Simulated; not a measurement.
# RhMn3NSe, PBE: a self-consistent calculation at fixed positions

Program: an electronic-structure code (development build), plane waves with its own PAW datasets. The cell is a crystal's, with a point defect. It was generated, and needn't be a real material.

## Input

Lengths are in Å, energies in eV and positions fractional. Keys for the starting density, mixing and convergence are left out.

```yaml
crystal:
  lattice:
    - [4.403866, -0.0813, -0.191277]
    - [-0.0813, 4.641219, 0.029121]
    - [-0.191277, 0.029121, 4.485567]
  atoms:
    - { symbol: Rh, position: [0.005509, 0.995541, 0.073258], spin: -1.0 }
    - { symbol: Mn, position: [0.000822, 0.525277, 0.519194], spin: 4.5 }
    - { symbol: Mn, position: [0.523516, 0.033842, 0.515677], spin: 4.5 }
    - { symbol: Mn, position: [0.484201, 0.530587, 0.014311], spin: 4.5 }
    - { symbol: "N", position: [0.489854, 0.511643, 0.484381] }
    - { symbol: Se, position: [0.971093, 0.951263, 0.533247] }
kpoints:
  mp_grid: { grid: [4, 4, 4], shift: [0.5, 0.0, 0.5] }
magnetization:
  spin_polarized: true
scf:
  occupations: { method: fermi_dirac }
hamiltonian:
  pseudopotentials: { kind: paw }
  xc: pbe
total_charge: 1
basis:
  ecutwfc: 420
```

## Result

- Free energy: -23961.8058 eV per cell, -3993.6343 eV per atom (its zero depends on the PAW datasets)
- Energy extrapolated to zero smearing: -23961.7426 eV per cell
- Valence electrons: 82
- k-points at the start of the run: 32
- Spin: collinear
- Total spin moment of the cell: about 2.3 μB

Electrons near each atom are the smooth valence density's integral over a sphere (radii in Å: Rh 1.40, Mn 1.40, N 1.02, Se 1.40). The spheres may overlap, only waves up to 11 Å⁻¹ are summed, and the values aren't ionic charges. The spin moments are the program's own, from other spheres that don't overlap.

| Atom | Electrons | Spin moment, μB |
|---|---|---|
| Rh 1 | 16.38 | -0.04 |
| Mn 2 | 14.67 | 2.81 |
| Mn 3 | 14.60 | 2.86 |
| Mn 4 | 13.78 | -3.70 |
| N 5 | 4.64 | 0.02 |
| Se 6 | 16.56 | -0.04 |

Long-wave Fourier components of the smooth valence density, as its integral over the cell times exp(-iG·r), in electrons:

| h k l | d, Å | Re | Im |
|---|---|---|---|
| 0 1 0 | 4.639 | 9.89 | 6.49 |
| 0 0 1 | 4.473 | -17.2 | -2.22 |
| 1 0 0 | 4.390 | 10.1 | 2.19 |
| 1 0 -1 | 3.276 | -7.07 | -3.57 |
| 1 -1 0 | 3.246 | 15.0 | -0.93 |
| 0 1 1 | 3.237 | -7.63 | -2.54 |
| 0 1 -1 | 3.203 | -6.95 | 1.02 |
| 1 1 0 | 3.134 | 14.5 | 9.77 |
| 1 0 1 | 3.007 | -8.65 | -5.64 |
| 1 -1 -1 | 2.720 | 23.7 | 10.7 |
| 1 1 -1 | 2.634 | 26.0 | -4.86 |
| 1 -1 1 | 2.543 | 23.5 | -0.26 |
| 1 1 1 | 2.504 | 21.9 | -15.3 |
| 0 2 0 | 2.319 | 42.0 | -4.29 |

This state isn't known to be the ground state.
